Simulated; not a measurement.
# B2Si2, revPBE: a self-consistent calculation at fixed positions

Program: an electronic-structure code (development build), plane waves with its own PAW datasets. The cell is a known structure type with other elements put in, at an estimated volume. It was generated, and needn't be a real material.

## Input

Lengths are in Å, energies in eV and positions fractional. Keys for the starting density, mixing and convergence are left out.

```yaml
crystal:
  lattice:
    - [3.214985, 0.0, 0.0]
    - [1.607493, -4.253771, 0.0]
    - [0.0, 0.0, -3.098201]
  atoms:
    - { symbol: B, position: [0.146, 0.708, 0.75] }
    - { symbol: B, position: [0.854, 0.292, 0.25] }
    - { symbol: Si, position: [0.44, 0.12, 0.75] }
    - { symbol: Si, position: [0.56, 0.88, 0.25] }
kpoints:
  mp_grid: { grid: [6, 4, 6], shift: [0.0, 0.0, 0.0] }
magnetization:
  spin_polarized: false
scf:
  occupations: { method: gaussian, width: 0.0362 }
  lower_state_search: "off"
hamiltonian:
  pseudopotentials: { kind: paw }
  xc: revpbe
basis:
  ecutwfc: 420
```

## Result

- Free energy: -1580.0274 eV per cell, -395.0069 eV per atom (its zero depends on the PAW datasets)
- Energy extrapolated to zero smearing: -1580.0272 eV per cell
- Valence electrons: 14
- k-points at the start of the run: 56
- Spin: not polarised

Electrons near each atom are the smooth valence density's integral over a sphere (radii in Å: B 1.15, Si 1.40). The spheres may overlap, only waves up to 11 Å⁻¹ are summed, and the values aren't ionic charges.

| Atom | Electrons |
|---|---|
| B 1 | 2.55 |
| B 2 | 2.55 |
| Si 3 | 4.66 |
| Si 4 | 4.66 |

Long-wave Fourier components of the smooth valence density, as its integral over the cell times exp(-iG·r), in electrons:

| h k l | d, Å | Re | Im |
|---|---|---|---|
| 0 1 0 | 4.254 | 2.16 | 0.00 |
| 1 0 0 | 3.007 | -0.55 | 0.00 |
| 1 1 0 | 3.007 | -0.56 | 0.00 |
| 0 1 1 | 2.504 | -1.13 | 0.00 |
| 0 1 -1 | 2.504 | 1.13 | 0.00 |
| 1 0 1 | 2.158 | 0.95 | 0.00 |
| 1 0 -1 | 2.158 | -0.95 | 0.00 |
| 1 1 1 | 2.158 | -0.95 | 0.00 |
| 1 1 -1 | 2.158 | 0.95 | 0.00 |
| 0 2 0 | 2.127 | -0.64 | 0.00 |
| 1 2 0 | 2.127 | -1.38 | 0.00 |
| 1 -1 0 | 2.127 | -1.37 | 0.00 |
| 0 2 1 | 1.754 | -0.22 | 0.00 |
| 0 2 -1 | 1.754 | 0.22 | 0.00 |

This state isn't known to be the ground state.
